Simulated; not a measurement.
# Cl7MgTiCs3, r2SCAN: a self-consistent calculation at fixed positions

Program: an electronic-structure code (development build), plane waves with its own PAW datasets. The cell is a crystal's, with a point defect. It was generated, and needn't be a real material.

## Input

Lengths are in Å, energies in eV and positions fractional. Keys for the starting density, mixing and convergence are left out.

```yaml
crystal:
  lattice:
    - [0.033531, 5.131071, -0.015498]
    - [5.138333, 0.033531, -0.008071]
    - [2.60695, 2.622657, -13.427831]
  atoms:
    - { symbol: Cl, position: [0.488747, 0.506683, 0.010987] }
    - { symbol: Cl, position: [0.656284, 0.101841, 0.815786] }
    - { symbol: Cl, position: [0.093176, 0.586919, 0.811569] }
    - { symbol: Cl, position: [0.382245, 0.90253, 0.203835] }
    - { symbol: Cl, position: [0.866057, 0.42345, 0.200405] }
    - { symbol: Mg, position: [0.449767, 0.377639, 0.214593] }
    - { symbol: Ti, position: [0.645267, 0.555666, 0.799983] }
    - { symbol: Cs, position: [0.191106, 0.148131, 0.631012] }
    - { symbol: Cs, position: [0.765246, 0.785716, 0.374706] }
    - { symbol: Cl, position: [0.357791, 0.289997, 0.369533] }
    - { symbol: Cl, position: [0.683115, 0.676382, 0.609873] }
    - { symbol: Cs, position: [0.946485, 0.999939, 0.000389] }
kpoints:
  mp_grid: { grid: [4, 4, 2], shift: [0.5, 0.5, 0.5] }
magnetization:
  spin_polarized: false
scf:
  occupations: { method: fermi_dirac }
  lower_state_search: "off"
hamiltonian:
  pseudopotentials: { kind: paw }
  xc: r2scan
total_charge: -2
basis:
  ecutwfc: 500
```

## Result

- Free energy: -29080.2521 eV per cell, -2423.3543 eV per atom (its zero depends on the PAW datasets)
- Energy extrapolated to zero smearing: -29080.1002 eV per cell
- Valence electrons: 100
- k-points at the start of the run: 16
- Spin: not polarised

Electrons near each atom are the smooth valence density's integral over a sphere (radii in Å: Cl 1.28, Mg 1.40, Ti 1.40, Cs 1.40). The spheres may overlap, only waves up to 11 Å⁻¹ are summed, and the values aren't ionic charges.

| Atom | Electrons |
|---|---|
| Cl 1 | 6.27 |
| Cl 2 | 6.37 |
| Cl 3 | 6.34 |
| Cl 4 | 6.31 |
| Cl 5 | 6.38 |
| Mg 6 | 9.60 |
| Ti 7 | 11.01 |
| Cs 8 | 6.73 |
| Cs 9 | 6.75 |
| Cl 10 | 6.39 |
| Cl 11 | 6.28 |
| Cs 12 | 6.73 |

Long-wave Fourier components of the smooth valence density, as its integral over the cell times exp(-iG·r), in electrons:

| h k l | d, Å | Re | Im |
|---|---|---|---|
| 0 0 1 | 13.416 | 8.67 | 0.28 |
| 0 0 2 | 6.708 | -22.2 | 3.48 |
| 0 1 1 | 5.049 | -12.2 | -2.59 |
| 1 0 1 | 5.045 | -10.3 | 9.51 |
| 0 1 0 | 5.043 | -14.9 | -1.45 |
| 1 0 0 | 5.034 | -16.1 | 9.82 |
| 0 0 3 | 4.472 | -5.70 | 3.36 |
| 1 0 2 | 4.462 | 2.72 | -2.78 |
| 0 1 2 | 4.461 | 9.10 | 1.38 |
| 0 1 -1 | 4.449 | 3.18 | 0.26 |
| 1 0 -1 | 4.439 | 8.12 | -3.72 |
| 1 0 3 | 3.720 | 11.2 | -7.48 |
| 0 1 3 | 3.717 | 15.2 | 1.56 |
| 0 1 -2 | 3.705 | 13.6 | 5.83 |

This state isn't known to be the ground state.
